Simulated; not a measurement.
# InLaAg2, HSE06: a self-consistent calculation at fixed positions

Program: an electronic-structure code (development build), plane waves with its own PAW datasets. The cell is a known structure type with other elements put in, at an estimated volume. It was generated, and needn't be a real material.

## Input

Lengths are in Å, energies in eV and positions fractional. Keys for the starting density, mixing and convergence are left out.

```yaml
crystal:
  lattice:
    - [0.0, 3.51117, 3.51117]
    - [3.51117, 0.0, 3.51117]
    - [3.51117, 3.51117, 0.0]
  atoms:
    - { symbol: In, position: [0.0, 0.0, 0.0] }
    - { symbol: La, position: [0.5, 0.5, 0.5] }
    - { symbol: Ag, position: [0.25, 0.25, 0.25] }
    - { symbol: Ag, position: [0.75, 0.75, 0.75] }
kpoints:
  mp_grid: { grid: [3, 3, 3], shift: [0, 0, 0] }
magnetization:
  spin_polarized: false
scf:
  occupations: { method: fermi_dirac, width: 0.0561 }
hamiltonian:
  pseudopotentials: { kind: paw }
  xc: hse06
basis:
  ecutwfc: 420
```

## Result

The hybrid ran on the mesh above. Its free energy and density were then corrected to a 5×5×5 mesh, by adding the change that a PBE run showed between the two meshes.

- Free energy: -27045.4032 eV per cell, -6761.3508 eV per atom (its zero depends on the PAW datasets)
- Valence electrons: 62
- k-points at the start of the run: 4
- Spin: not polarised

Electrons near each atom are the smooth valence density's integral over a sphere (radii in Å: In 1.40, La 1.40, Ag 1.40). The spheres may overlap, only waves up to 11 Å⁻¹ are summed, and the values aren't ionic charges.

| Atom | Electrons |
|---|---|
| In 1 | 11.49 |
| La 2 | 8.25 |
| Ag 3 | 18.18 |
| Ag 4 | 18.18 |

Long-wave Fourier components of the smooth valence density, as its integral over the cell times exp(-iG·r), in electrons:

| h k l | d, Å | Re | Im |
|---|---|---|---|
| 0 0 1 | 4.054 | 3.43 | 0.00 |
| 0 1 0 | 4.054 | 3.43 | 0.00 |
| 1 0 0 | 4.054 | 3.43 | 0.00 |
| 1 1 1 | 4.054 | 3.43 | 0.00 |
| 0 1 1 | 3.511 | -14.4 | 0.00 |
| 1 0 1 | 3.511 | -14.4 | 0.00 |
| 1 1 0 | 3.511 | -14.4 | 0.00 |
| 0 1 -1 | 2.483 | 30.4 | 0.00 |
| 1 0 -1 | 2.483 | 30.4 | 0.00 |
| 1 -1 0 | 2.483 | 30.4 | 0.00 |
| 1 1 2 | 2.483 | 30.4 | 0.00 |
| 1 2 1 | 2.483 | 30.4 | 0.00 |
| 2 1 1 | 2.483 | 30.4 | 0.00 |
| 1 -1 1 | 2.117 | 3.38 | 0.00 |

This state isn't known to be the ground state.
